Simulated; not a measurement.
# Mn2Ba2Ge2, PBE: a self-consistent calculation at fixed positions

Program: an electronic-structure code (development build), plane waves with its own PAW datasets. The cell is disordered. It was generated, and needn't be a real material.

## Input

Lengths are in Å, energies in eV and positions fractional. Keys for the starting density, mixing and convergence are left out.

```yaml
crystal:
  lattice:
    - [6.264406, -1.187262, -0.359001]
    - [-0.329837, 4.558657, 0.387769]
    - [-0.355127, 0.264757, 5.866888]
  atoms:
    - { symbol: Mn, position: [0.931409, 0.382022, 0.248763] }
    - { symbol: Mn, position: [0.014102, 0.296698, 0.70838] }
    - { symbol: Ba, position: [0.683329, 0.734416, 0.478432] }
    - { symbol: Ba, position: [0.538259, 0.079363, 0.907962] }
    - { symbol: Ge, position: [0.309258, 0.338974, 0.206249] }
    - { symbol: Ge, position: [0.984439, 0.929655, 0.079577] }
kpoints:
  mp_grid: { grid: [3, 4, 3], shift: [0.5, 0.5, 0.5] }
magnetization:
  spin_polarized: false
scf:
  occupations: { method: fermi_dirac }
  lower_state_search: "off"
hamiltonian:
  pseudopotentials: { kind: paw }
  xc: pbe
basis:
  ecutwfc: 420
```

## Result

- Free energy: -28282.1208 eV per cell, -4713.6868 eV per atom (its zero depends on the PAW datasets)
- Energy extrapolated to zero smearing: -28281.9018 eV per cell
- Valence electrons: 78
- k-points at the start of the run: 18
- Spin: not polarised

Electrons near each atom are the smooth valence density's integral over a sphere (radii in Å: Mn 1.40, Ba 1.40, Ge 1.40). The spheres may overlap, only waves up to 11 Å⁻¹ are summed, and the values aren't ionic charges.

| Atom | Electrons |
|---|---|
| Mn 1 | 14.41 |
| Mn 2 | 14.08 |
| Ba 3 | 7.50 |
| Ba 4 | 7.49 |
| Ge 5 | 12.87 |
| Ge 6 | 13.03 |

Long-wave Fourier components of the smooth valence density, as its integral over the cell times exp(-iG·r), in electrons:

| h k l | d, Å | Re | Im |
|---|---|---|---|
| 1 0 0 | 6.140 | 23.8 | 2.58 |
| 0 0 1 | 5.806 | 9.82 | -15.6 |
| 1 0 -1 | 4.429 | 7.00 | -2.22 |
| 0 1 0 | 4.404 | -3.95 | -22.3 |
| 1 -1 0 | 4.091 | 7.45 | 14.2 |
| 1 0 1 | 4.035 | -0.06 | -8.50 |
| 0 1 1 | 3.702 | 9.95 | 6.46 |
| 1 -1 -1 | 3.628 | 10.5 | 1.27 |
| 0 1 -1 | 3.343 | 12.7 | -9.46 |
| 1 1 0 | 3.221 | -11.6 | -5.99 |
| 1 -1 1 | 3.117 | -1.04 | -15.2 |
| 2 0 0 | 3.070 | 20.3 | 10.6 |
| 0 0 2 | 2.903 | -17.5 | -14.3 |
| 2 -1 0 | 2.874 | -2.96 | -0.29 |

This state isn't known to be the ground state.
